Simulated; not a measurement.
# Zr12Ir4, a composed functional: a self-consistent calculation at fixed positions

Program: an electronic-structure code (development build), plane waves with its own PAW datasets. The cell matches entry 2020030 of the Crystallography Open Database, at 1.000 times its volume per atom.

## Input

Lengths are in Å, energies in eV and positions fractional. Keys for the starting density, mixing and convergence are left out.

```yaml
crystal:
  lattice:
    - [-5.39399181, 5.39399181, 2.8309957]
    - [5.39399181, -5.39399181, 2.8309957]
    - [5.39399181, 5.39399181, -2.8309957]
  atoms:
    - { symbol: Zr, position: [0.5476, 0.5476, 0.588] }
    - { symbol: Zr, position: [0.4524, 0.0404, 0.0] }
    - { symbol: Zr, position: [0.9596, 0.9596, 0.412] }
    - { symbol: Zr, position: [0.0404, 0.4524, 0.0] }
    - { symbol: Ir, position: [0.0, 0.2919, 0.2919] }
    - { symbol: Ir, position: [0.7081, 0.0, 0.7081] }
    - { symbol: Ir, position: [0.0, 0.7081, 0.7081] }
    - { symbol: Ir, position: [0.2919, 0.0, 0.2919] }
    - { symbol: Zr, position: [0.5, 0.8544, 0.3544] }
    - { symbol: Zr, position: [0.1456, 0.5, 0.6456] }
    - { symbol: Zr, position: [0.5, 0.1456, 0.6456] }
    - { symbol: Zr, position: [0.8544, 0.5, 0.3544] }
    - { symbol: Zr, position: [0.3562, 0.3562, 0.1904] }
    - { symbol: Zr, position: [0.6438, 0.8342, 0.0] }
    - { symbol: Zr, position: [0.1658, 0.1658, 0.8096] }
    - { symbol: Zr, position: [0.8342, 0.6438, 0.0] }
kpoints:
  mp_grid: { grid: [4, 4, 3], shift: [0.5, 0.5, 0.5] }
magnetization:
  spin_polarized: false
scf:
  occupations: { method: fermi_dirac }
  lower_state_search: "off"
hamiltonian:
  pseudopotentials: { kind: paw }
  xc: { exchange: { rpbe: 0.34, rpw86: 0.66 }, correlation: lyp }
basis:
  ecutwfc: 420
```

## Result

- Free energy: -98440.7707 eV per cell, -6152.5482 eV per atom (its zero depends on the PAW datasets)
- Energy extrapolated to zero smearing: -98440.4483 eV per cell
- Valence electrons: 212
- k-points at the start of the run: 16
- Spin: not polarised

Electrons near each atom are the smooth valence density's integral over a sphere (radii in Å: Zr 1.40, Ir 1.40). The spheres may overlap, only waves up to 11 Å⁻¹ are summed, and the values aren't ionic charges.

| Atom | Electrons |
|---|---|
| Zr 1 | 10.15 |
| Zr 2 | 10.15 |
| Zr 3 | 10.15 |
| Zr 4 | 10.15 |
| Ir 5 | 16.17 |
| Ir 6 | 16.17 |
| Ir 7 | 16.17 |
| Ir 8 | 16.17 |
| Zr 9 | 10.15 |
| Zr 10 | 10.15 |
| Zr 11 | 10.15 |
| Zr 12 | 10.15 |
| Zr 13 | 10.16 |
| Zr 14 | 10.16 |
| Zr 15 | 10.15 |
| Zr 16 | 10.16 |

Long-wave Fourier components of the smooth valence density, as its integral over the cell times exp(-iG·r), in electrons:

| h k l | d, Å | Re | Im |
|---|---|---|---|
| 1 -1 0 | 7.628 | -9.90 | 0.00 |
| 0 0 1 | 7.628 | -9.90 | 0.00 |
| 1 -1 1 | 5.394 | -0.44 | 0.00 |
| 1 -1 -1 | 5.394 | -0.44 | 0.00 |
| 0 1 0 | 5.013 | 11.6 | 0.00 |
| 0 1 -1 | 5.013 | 11.6 | 0.00 |
| 1 0 0 | 5.013 | 11.6 | 0.00 |
| 1 0 -1 | 5.013 | 11.6 | 0.00 |
| 2 -2 0 | 3.814 | -23.8 | 0.00 |
| 0 0 2 | 3.814 | -23.8 | 0.00 |
| 0 1 1 | 3.672 | -14.7 | 0.56 |
| 0 1 -2 | 3.672 | -14.7 | 0.56 |
| 1 0 1 | 3.672 | -14.7 | 0.56 |
| 1 0 -2 | 3.672 | -14.7 | 0.56 |

This state isn't known to be the ground state.
